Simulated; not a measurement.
# CdNi3N, r2SCAN: a self-consistent calculation at fixed positions

Program: an electronic-structure code (development build), plane waves with its own PAW datasets. The cell matches entry 1563188 of the Crystallography Open Database, at 0.996 times its volume per atom.

## Input

Lengths are in Å, energies in eV and positions fractional. Keys for the starting density, mixing and convergence are left out.

```yaml
crystal:
  lattice:
    - [3.84285581, 0.0, 0.0]
    - [0.0, 3.84285581, 0.0]
    - [0.0, 0.0, 3.84285581]
  atoms:
    - { symbol: Cd, position: [0.0, 0.0, 0.0] }
    - { symbol: Ni, position: [0.0, 0.5, 0.5] }
    - { symbol: Ni, position: [0.5, 0.0, 0.5] }
    - { symbol: Ni, position: [0.5, 0.5, 0.0] }
    - { symbol: "N", position: [0.5, 0.5, 0.5] }
kpoints:
  mp_grid: { grid: [5, 5, 5], shift: [0.5, 0.5, 0.5] }
magnetization:
  spin_polarized: false
scf:
  occupations: { method: fermi_dirac }
  lower_state_search: "off"
hamiltonian:
  pseudopotentials: { kind: paw }
  xc: r2scan
basis:
  ecutwfc: 500
```

## Result

- Free energy: -26189.4002 eV per cell, -5237.8800 eV per atom (its zero depends on the PAW datasets)
- Energy extrapolated to zero smearing: -26189.3432 eV per cell
- Valence electrons: 79
- k-points at the start of the run: 10
- Spin: not polarised

Electrons near each atom are the smooth valence density's integral over a sphere (radii in Å: Cd 1.40, Ni 1.38, N 1.02). The spheres may overlap, only waves up to 11 Å⁻¹ are summed, and the values aren't ionic charges.

| Atom | Electrons |
|---|---|
| Cd 1 | 19.02 |
| Ni 2 | 18.17 |
| Ni 3 | 18.17 |
| Ni 4 | 18.17 |
| N 5 | 5.06 |

Long-wave Fourier components of the smooth valence density, as its integral over the cell times exp(-iG·r), in electrons:

| h k l | d, Å | Re | Im |
|---|---|---|---|
| 0 0 1 | 3.843 | -3.42 | 0.00 |
| 0 1 0 | 3.843 | -3.42 | 0.00 |
| 1 0 0 | 3.843 | -3.42 | 0.00 |
| 0 1 1 | 2.717 | 2.56 | 0.00 |
| 0 1 -1 | 2.717 | 2.56 | 0.00 |
| 1 0 1 | 2.717 | 2.56 | 0.00 |
| 1 0 -1 | 2.717 | 2.56 | 0.00 |
| 1 1 0 | 2.717 | 2.56 | 0.00 |
| 1 -1 0 | 2.717 | 2.56 | 0.00 |
| 1 1 1 | 2.219 | 42.1 | 0.00 |
| 1 1 -1 | 2.219 | 42.1 | 0.00 |
| 1 -1 1 | 2.219 | 42.1 | 0.00 |
| 1 -1 -1 | 2.219 | 42.1 | 0.00 |
| 0 0 2 | 1.921 | 41.2 | 0.00 |

This state isn't known to be the ground state.
